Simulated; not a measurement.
# Tl2Pd6Rb4, a composed functional: a self-consistent calculation at fixed positions

Program: an electronic-structure code (development build), plane waves with its own PAW datasets. The cell is a known structure type with other elements put in, then strained and with its atoms displaced. It was generated, and needn't be a real material.

## Input

Lengths are in Å, energies in eV and positions fractional. Keys for the starting density, mixing and convergence are left out.

```yaml
crystal:
  lattice:
    - [5.507769, -0.023563, 0.101839]
    - [-0.028066, 6.410261, -0.050624]
    - [0.162747, -0.067919, 8.695818]
  atoms:
    - { symbol: Tl, position: [0.236197, 0.501367, 0.572597] }
    - { symbol: Tl, position: [0.755465, 0.508234, 0.43414] }
    - { symbol: Pd, position: [0.259946, 0.206538, 0.77584] }
    - { symbol: Pd, position: [0.254634, 0.782686, 0.783026] }
    - { symbol: Pd, position: [0.741028, 0.789811, 0.217939] }
    - { symbol: Pd, position: [0.741203, 0.195271, 0.214319] }
    - { symbol: Pd, position: [0.000159, 0.007365, 0.994062] }
    - { symbol: Pd, position: [0.488152, 0.005547, 0.001354] }
    - { symbol: Rb, position: [0.240506, 0.993131, 0.377977] }
    - { symbol: Rb, position: [0.758441, 0.9964, 0.622086] }
    - { symbol: Rb, position: [0.244743, 0.505485, 0.136308] }
    - { symbol: Rb, position: [0.753331, 0.501926, 0.86439] }
kpoints:
  mp_grid: { grid: [3, 3, 2], shift: [0.0, 0.5, 0.5] }
magnetization:
  spin_polarized: false
scf:
  occupations: { method: fermi_dirac }
  lower_state_search: "off"
hamiltonian:
  pseudopotentials: { kind: paw }
  xc: { exchange: r2scan, correlation: pbesol }
basis:
  ecutwfc: 500
```

## Result

- Free energy: -78048.2949 eV per cell, -6504.0246 eV per atom (its zero depends on the PAW datasets)
- Energy extrapolated to zero smearing: -78048.1784 eV per cell
- Valence electrons: 170
- k-points at the start of the run: 9
- Spin: not polarised

Electrons near each atom are the smooth valence density's integral over a sphere (radii in Å: Tl 1.40, Pd 1.40, Rb 1.40). The spheres may overlap, only waves up to 11 Å⁻¹ are summed, and the values aren't ionic charges.

| Atom | Electrons |
|---|---|
| Tl 1 | 11.45 |
| Tl 2 | 11.39 |
| Pd 3 | 17.31 |
| Pd 4 | 17.34 |
| Pd 5 | 17.32 |
| Pd 6 | 17.32 |
| Pd 7 | 17.29 |
| Pd 8 | 17.28 |
| Rb 9 | 7.51 |
| Rb 10 | 7.52 |
| Rb 11 | 7.50 |
| Rb 12 | 7.51 |

Long-wave Fourier components of the smooth valence density, as its integral over the cell times exp(-iG·r), in electrons:

| h k l | d, Å | Re | Im |
|---|---|---|---|
| 0 0 1 | 8.691 | 25.1 | 1.12 |
| 0 1 0 | 6.410 | 27.7 | 0.88 |
| 1 0 0 | 5.505 | -0.75 | -1.16 |
| 0 1 -1 | 5.197 | 33.8 | 0.11 |
| 0 1 1 | 5.121 | 35.3 | -3.02 |
| 1 0 1 | 4.730 | 47.1 | 0.63 |
| 1 0 -1 | 4.574 | -50.4 | -1.60 |
| 0 0 2 | 4.345 | -13.7 | -1.17 |
| 1 -1 0 | 4.193 | -1.19 | 0.19 |
| 1 1 0 | 4.159 | -1.86 | 0.80 |
| 1 -1 1 | 3.834 | 7.06 | 0.00 |
| 1 1 1 | 3.778 | 8.45 | 0.44 |
| 1 1 -1 | 3.726 | -5.78 | -1.38 |
| 1 -1 -1 | 3.721 | -8.89 | -0.44 |

This state isn't known to be the ground state.
